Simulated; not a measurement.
# Cu3CsGe, BLYP: a self-consistent calculation at fixed positions

Program: an electronic-structure code (development build), plane waves with its own PAW datasets. The cell is a known structure type with other elements put in, at an estimated volume. It was generated, and needn't be a real material.

## Input

Lengths are in Å, energies in eV and positions fractional. Keys for the starting density, mixing and convergence are left out.

```yaml
crystal:
  lattice:
    - [3.384604, 1.954099, 2.864251]
    - [-3.384604, 1.954099, 2.864251]
    - [0.0, -3.908205, 2.864251]
  atoms:
    - { symbol: Cu, position: [0.50693, 0.99874, 0.50693] }
    - { symbol: Cu, position: [0.50693, 0.50693, 0.99874] }
    - { symbol: Cu, position: [0.99874, 0.50693, 0.50693] }
    - { symbol: Cs, position: [0.01, 0.01, 0.01] }
    - { symbol: Ge, position: [0.53943, 0.53943, 0.53943] }
kpoints:
  mp_grid: { grid: [4, 4, 4], shift: [0.5, 0.5, 0.5] }
magnetization:
  spin_polarized: false
scf:
  occupations: { method: cold, width: 0.0934 }
  lower_state_search: "off"
hamiltonian:
  pseudopotentials: { kind: paw }
  xc: blyp
basis:
  ecutwfc: 420
```

## Result

- Free energy: -29895.9091 eV per cell, -5979.1818 eV per atom (its zero depends on the PAW datasets)
- Energy extrapolated to zero smearing: -29895.9091 eV per cell
- Valence electrons: 80
- k-points at the start of the run: 10
- Spin: not polarised

Electrons near each atom are the smooth valence density's integral over a sphere (radii in Å: Cu 1.40, Cs 1.40, Ge 1.40). The spheres may overlap, only waves up to 11 Å⁻¹ are summed, and the values aren't ionic charges.

| Atom | Electrons |
|---|---|
| Cu 1 | 18.40 |
| Cu 2 | 18.40 |
| Cu 3 | 18.40 |
| Cs 4 | 6.67 |
| Ge 5 | 13.35 |

Long-wave Fourier components of the smooth valence density, as its integral over the cell times exp(-iG·r), in electrons:

| h k l | d, Å | Re | Im |
|---|---|---|---|
| 0 0 1 | 4.843 | -22.9 | 4.21 |
| 0 1 0 | 4.843 | -22.9 | 4.21 |
| 1 0 0 | 4.843 | -22.9 | 4.21 |
| 1 0 1 | 3.465 | -2.45 | -5.76 |
| 0 1 1 | 3.465 | -2.45 | -5.76 |
| 1 1 0 | 3.465 | -2.45 | -5.76 |
| 0 1 -1 | 3.385 | -1.22 | 0.00 |
| 1 0 -1 | 3.385 | -1.22 | 0.00 |
| 1 -1 0 | 3.385 | -1.22 | 0.00 |
| 1 1 1 | 2.864 | 38.4 | 2.55 |
| 1 1 -1 | 2.774 | 35.7 | 1.02 |
| 1 -1 1 | 2.774 | 35.7 | 1.02 |
| 1 -1 -1 | 2.774 | 35.7 | -1.02 |
| 0 0 2 | 2.421 | 48.0 | -6.21 |

This state isn't known to be the ground state.
